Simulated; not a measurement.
# Pd8Se8, PBE: a self-consistent calculation at fixed positions

Program: an electronic-structure code (development build), plane waves with its own PAW datasets. The cell is a known structure type with other elements put in, then strained and with its atoms displaced. It was generated, and needn't be a real material.

## Input

Lengths are in Å, energies in eV and positions fractional. Keys for the starting density, mixing and convergence are left out.

```yaml
crystal:
  lattice:
    - [6.801466, -0.055315, -0.036864]
    - [-0.055315, 6.794812, 0.048302]
    - [-0.037894, 0.049651, 6.952872]
  atoms:
    - { symbol: Pd, position: [0.474561, 0.249828, 0.996479] }
    - { symbol: Pd, position: [0.755551, 0.47385, 0.502523] }
    - { symbol: Pd, position: [0.52671, 0.750367, 0.002025] }
    - { symbol: Pd, position: [0.253617, 0.524687, 0.508673] }
    - { symbol: Pd, position: [0.999435, 0.998606, 0.25292] }
    - { symbol: Pd, position: [0.003375, 0.004678, 0.747481] }
    - { symbol: Pd, position: [0.998393, 0.498599, 0.001368] }
    - { symbol: Pd, position: [0.503364, 0.003179, 0.495501] }
    - { symbol: Se, position: [0.202007, 0.321795, 0.225099] }
    - { symbol: Se, position: [0.676676, 0.193466, 0.720885] }
    - { symbol: Se, position: [0.798639, 0.678661, 0.221755] }
    - { symbol: Se, position: [0.316675, 0.812395, 0.724589] }
    - { symbol: Se, position: [0.804881, 0.67541, 0.777995] }
    - { symbol: Se, position: [0.313503, 0.798299, 0.280545] }
    - { symbol: Se, position: [0.198882, 0.325747, 0.78158] }
    - { symbol: Se, position: [0.67847, 0.198645, 0.281257] }
kpoints:
  mp_grid: { grid: [3, 3, 3], shift: [0.0, 0.0, 0.5] }
magnetization:
  spin_polarized: false
scf:
  occupations: { method: fermi_dirac }
  lower_state_search: "off"
hamiltonian:
  pseudopotentials: { kind: paw }
  xc: pbe
basis:
  ecutwfc: 420
```

## Result

- Free energy: -99539.7954 eV per cell, -6221.2372 eV per atom (its zero depends on the PAW datasets)
- Energy extrapolated to zero smearing: -99539.7379 eV per cell
- Valence electrons: 272
- k-points at the start of the run: 14
- Spin: not polarised

Electrons near each atom are the smooth valence density's integral over a sphere (radii in Å: Pd 1.40, Se 1.40). The spheres may overlap, only waves up to 11 Å⁻¹ are summed, and the values aren't ionic charges.

| Atom | Electrons |
|---|---|
| Pd 1 | 17.42 |
| Pd 2 | 17.44 |
| Pd 3 | 17.39 |
| Pd 4 | 17.45 |
| Pd 5 | 17.20 |
| Pd 6 | 17.21 |
| Pd 7 | 17.57 |
| Pd 8 | 17.65 |
| Se 9 | 15.16 |
| Se 10 | 15.23 |
| Se 11 | 15.22 |
| Se 12 | 15.19 |
| Se 13 | 15.20 |
| Se 14 | 15.18 |
| Se 15 | 15.27 |
| Se 16 | 15.24 |

Long-wave Fourier components of the smooth valence density, as the integral over the cell of the density times exp(-iG·r), in electrons:

| h k l | d, Å | Re | Im |
|---|---|---|---|
| 0 0 1 | 6.952 | -0.86 | 0.71 |
| 1 0 0 | 6.801 | -5.51 | -0.35 |
| 0 1 0 | 6.794 | -5.84 | -0.99 |
| 0 1 1 | 4.894 | -7.32 | 0.38 |
| 1 0 -1 | 4.888 | 5.79 | -0.77 |
| 1 -1 0 | 4.846 | -15.4 | -1.45 |
| 1 0 1 | 4.836 | 7.83 | 0.10 |
| 0 1 -1 | 4.825 | -9.48 | 0.97 |
| 1 1 0 | 4.768 | -15.2 | 0.91 |
| 1 -1 -1 | 4.009 | 23.4 | 0.85 |
| 1 -1 1 | 3.943 | 24.3 | -0.68 |
| 1 1 1 | 3.936 | -24.2 | -1.49 |
| 1 1 -1 | 3.928 | -24.6 | -0.45 |
| 0 0 2 | 3.476 | -36.7 | 0.90 |

This state isn't known to be the ground state.
